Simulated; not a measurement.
# TmRu2Ge2, PBE +U: a self-consistent calculation at fixed positions

Program: an electronic-structure code (development build), plane waves with its own PAW datasets. The cell matches entry 1538033 of the Crystallography Open Database, at 1.047 times its volume per atom.

## Input

Lengths are in Å, energies in eV and positions fractional. Keys for the starting density, mixing and convergence are left out.

```yaml
crystal:
  lattice:
    - [-2.13317823, 2.13317823, 4.97352383]
    - [2.13317823, -2.13317823, 4.97352383]
    - [2.13317823, 2.13317823, -4.97352383]
  atoms:
    - { symbol: Tm, position: [0.0, 0.0, 0.0], spin: 2.0 }
    - { symbol: Ru, position: [0.75, 0.25, 0.5], spin: -2.0 }
    - { symbol: Ru, position: [0.25, 0.75, 0.5], spin: 2.0 }
    - { symbol: Ge, position: [0.375, 0.375, 0.0] }
    - { symbol: Ge, position: [0.625, 0.625, 0.0] }
kpoints:
  mp_grid: { grid: [5, 5, 6], shift: [0.0, 0.0, 0.5] }
magnetization:
  spin_polarized: true
scf:
  occupations: { method: gaussian, width: 0.0284 }
hamiltonian:
  pseudopotentials: { kind: paw }
  xc: pbe
  hubbard:
    projectors: all-electron-ortho-atomic
    sites:
      - { species: Ru, l: d, u: 4.44, j: 0.67 }
      - { species: Tm, l: f, u: 4.65, j: 0.75 }
basis:
  ecutwfc: 420
```

## Result

- Free energy: -33254.3662 eV per cell, -6650.8732 eV per atom (its zero depends on the PAW datasets)
- Energy extrapolated to zero smearing: -33254.3646 eV per cell
- Valence electrons: 83
- k-points at the start of the run: 75 (the crystal's symmetry wasn't imposed)
- Spin: collinear
- Total spin moment of the cell: about 0.8 μB

Electrons near each atom are the smooth valence density's integral over a sphere (radii in Å: Tm 1.40, Ru 1.40, Ge 1.40). The spheres may overlap, only waves up to 11 Å⁻¹ are summed, and the values aren't ionic charges. The spin moments are the program's own, from other spheres that don't overlap.

| Atom | Electrons | Spin moment, μB |
|---|---|---|
| Tm 1 | 20.67 | 1.52 |
| Ru 2 | 15.39 | -0.33 |
| Ru 3 | 15.39 | -0.33 |
| Ge 4 | 13.39 | 0.02 |
| Ge 5 | 13.39 | 0.02 |

Long-wave Fourier components of the smooth valence density, as its integral over the cell times exp(-iG·r), in electrons:

| h k l | d, Å | Re | Im |
|---|---|---|---|
| 1 1 -1 | 4.973 | -7.12 | 0.00 |
| 0 1 0 | 3.921 | 2.30 | 0.00 |
| 0 1 -1 | 3.921 | 2.30 | 0.00 |
| 1 0 0 | 3.921 | 2.30 | 0.00 |
| 1 0 -1 | 3.921 | 2.30 | 0.00 |
| 0 0 1 | 3.017 | 15.6 | 0.00 |
| 1 -1 0 | 3.017 | 15.6 | 0.00 |
| 1 2 -2 | 2.618 | 27.0 | 0.00 |
| 1 2 -1 | 2.618 | 27.0 | 0.00 |
| 2 1 -2 | 2.618 | 27.0 | 0.00 |
| 2 1 -1 | 2.618 | 27.0 | 0.00 |
| 0 2 -1 | 2.579 | 30.9 | 0.00 |
| 1 1 0 | 2.579 | 30.8 | 0.00 |
| 1 1 -2 | 2.579 | 30.8 | 0.00 |

This state isn't known to be the ground state. An open f shell has many self-consistent states, and a run often ends in a higher one.
